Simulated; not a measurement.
# N4Ti4I4, PBE: a self-consistent calculation at fixed positions

Program: an electronic-structure code (development build), plane waves with its own PAW datasets. The cell is strained, with displaced atoms. It was generated, and needn't be a real material.

## Input

Lengths are in Å, energies in eV and positions fractional. Keys for the starting density, mixing and convergence are left out.

```yaml
crystal:
  lattice:
    - [3.823941, 0.039078, 0.088851]
    - [0.069707, 6.864628, -0.101608]
    - [0.201893, -0.129431, 8.911699]
  atoms:
    - { symbol: "N", position: [0.992444, 0.988552, 0.973986] }
    - { symbol: "N", position: [0.994143, 0.508789, 0.960294] }
    - { symbol: "N", position: [0.524111, 0.255163, 0.03854] }
    - { symbol: "N", position: [0.497901, 0.743854, 0.033939] }
    - { symbol: Ti, position: [0.9915, 0.269975, 0.076564] }
    - { symbol: Ti, position: [0.986557, 0.747782, 0.084] }
    - { symbol: Ti, position: [0.474588, 0.009687, 0.926484] }
    - { symbol: Ti, position: [0.494785, 0.495833, 0.925826] }
    - { symbol: I, position: [0.978136, 0.001459, 0.315016] }
    - { symbol: I, position: [0.978159, 0.509343, 0.30725] }
    - { symbol: I, position: [0.481027, 0.241266, 0.678877] }
    - { symbol: I, position: [0.524191, 0.753528, 0.689968] }
kpoints:
  mp_grid: { grid: [5, 3, 2], shift: [0.0, 0.0, 0.0] }
magnetization:
  spin_polarized: false
scf:
  occupations: { method: fermi_dirac }
  lower_state_search: "off"
hamiltonian:
  pseudopotentials: { kind: paw }
  xc: pbe
basis:
  ecutwfc: 420
```

## Result

- Free energy: -41598.5986 eV per cell, -3466.5499 eV per atom (its zero depends on the PAW datasets)
- Energy extrapolated to zero smearing: -41598.5895 eV per cell
- Valence electrons: 136
- k-points at the start of the run: 16
- Spin: not polarised

Electrons near each atom are the smooth valence density's integral over a sphere (radii in Å: N 1.02, Ti 1.40, I 1.40). The spheres may overlap, only waves up to 11 Å⁻¹ are summed, and the values aren't ionic charges.

| Atom | Electrons |
|---|---|
| N 1 | 5.05 |
| N 2 | 5.12 |
| N 3 | 5.13 |
| N 4 | 5.06 |
| Ti 5 | 11.88 |
| Ti 6 | 11.96 |
| Ti 7 | 11.76 |
| Ti 8 | 11.97 |
| I 9 | 15.19 |
| I 10 | 15.24 |
| I 11 | 15.17 |
| I 12 | 15.18 |

Long-wave Fourier components of the smooth valence density, as its integral over the cell times exp(-iG·r), in electrons:

| h k l | d, Å | Re | Im |
|---|---|---|---|
| 0 0 1 | 8.902 | 33.6 | -1.33 |
| 0 1 0 | 6.861 | -0.60 | 0.56 |
| 0 1 -1 | 5.515 | -3.43 | -1.17 |
| 0 1 1 | 5.357 | -1.78 | 1.81 |
| 0 0 2 | 4.451 | -0.47 | -2.21 |
| 1 0 0 | 3.820 | 0.15 | 4.09 |
| 0 1 -2 | 3.786 | 0.41 | -2.81 |
| 0 1 2 | 3.684 | -1.26 | -1.54 |
| 1 0 1 | 3.571 | 4.28 | -54.7 |
| 1 0 -1 | 3.453 | -3.38 | 51.9 |
| 0 2 0 | 3.431 | 0.12 | -0.94 |
| 1 1 0 | 3.369 | -4.31 | 0.66 |
| 1 -1 0 | 3.308 | 1.22 | -2.76 |
| 0 2 -1 | 3.234 | 0.69 | 24.4 |

This state isn't known to be the ground state.
